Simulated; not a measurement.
# Pt4Ca2, PBE: a self-consistent calculation at fixed positions

Program: an electronic-structure code (development build), plane waves with its own PAW datasets. The cell is a known structure type with other elements put in, then strained and with its atoms displaced. It was generated, and needn't be a real material.

## Input

Lengths are in Å, energies in eV and positions fractional. Keys for the starting density, mixing and convergence are left out.

```yaml
crystal:
  lattice:
    - [-0.01342, 3.512149, 3.88662]
    - [3.863306, -0.107032, 3.980231]
    - [3.879808, 3.622263, -0.123535]
  atoms:
    - { symbol: Pt, position: [0.478412, 0.502437, 0.5083] }
    - { symbol: Pt, position: [0.972204, 0.485825, 0.542877] }
    - { symbol: Pt, position: [0.506836, 0.537499, 0.983304] }
    - { symbol: Pt, position: [0.510222, 0.989246, 0.485472] }
    - { symbol: Ca, position: [0.135654, 0.174489, 0.127829] }
    - { symbol: Ca, position: [0.876226, 0.856784, 0.908628] }
kpoints:
  mp_grid: { grid: [4, 4, 4], shift: [0.5, 0.0, 0.0] }
magnetization:
  spin_polarized: false
scf:
  occupations: { method: fermi_dirac }
  lower_state_search: "off"
hamiltonian:
  pseudopotentials: { kind: paw }
  xc: pbe
basis:
  ecutwfc: 420
```

## Result

- Free energy: -53730.5198 eV per cell, -8955.0866 eV per atom (its zero depends on the PAW datasets)
- Energy extrapolated to zero smearing: -53730.4577 eV per cell
- Valence electrons: 92
- k-points at the start of the run: 32
- Spin: not polarised

Electrons near each atom are the smooth valence density's integral over a sphere (radii in Å: Pt 1.40, Ca 1.40). The spheres may overlap, only waves up to 11 Å⁻¹ are summed, and the values aren't ionic charges.

| Atom | Electrons |
|---|---|
| Pt 1 | 17.12 |
| Pt 2 | 17.19 |
| Pt 3 | 17.14 |
| Pt 4 | 17.10 |
| Ca 5 | 8.59 |
| Ca 6 | 8.56 |

Long-wave Fourier components of the smooth valence density, as its integral over the cell times exp(-iG·r), in electrons:

| h k l | d, Å | Re | Im |
|---|---|---|---|
| 0 0 1 | 4.508 | -16.7 | 3.39 |
| 0 1 0 | 4.484 | -20.1 | 2.43 |
| 1 0 0 | 4.336 | -18.2 | 1.64 |
| 1 1 1 | 4.317 | 16.5 | 0.77 |
| 1 1 0 | 3.990 | -3.42 | -5.17 |
| 0 1 1 | 3.878 | -1.53 | -3.29 |
| 1 0 1 | 3.616 | 0.89 | 1.70 |
| 1 0 -1 | 2.792 | 11.1 | -1.74 |
| 1 2 1 | 2.771 | -8.39 | 8.68 |
| 0 1 -1 | 2.759 | 9.72 | 7.62 |
| 1 1 2 | 2.646 | -8.67 | 3.85 |
| 1 -1 0 | 2.644 | 9.49 | 4.29 |
| 2 1 1 | 2.607 | -9.25 | 7.96 |
| 1 1 -1 | 2.423 | 19.4 | -1.20 |

This state isn't known to be the ground state.
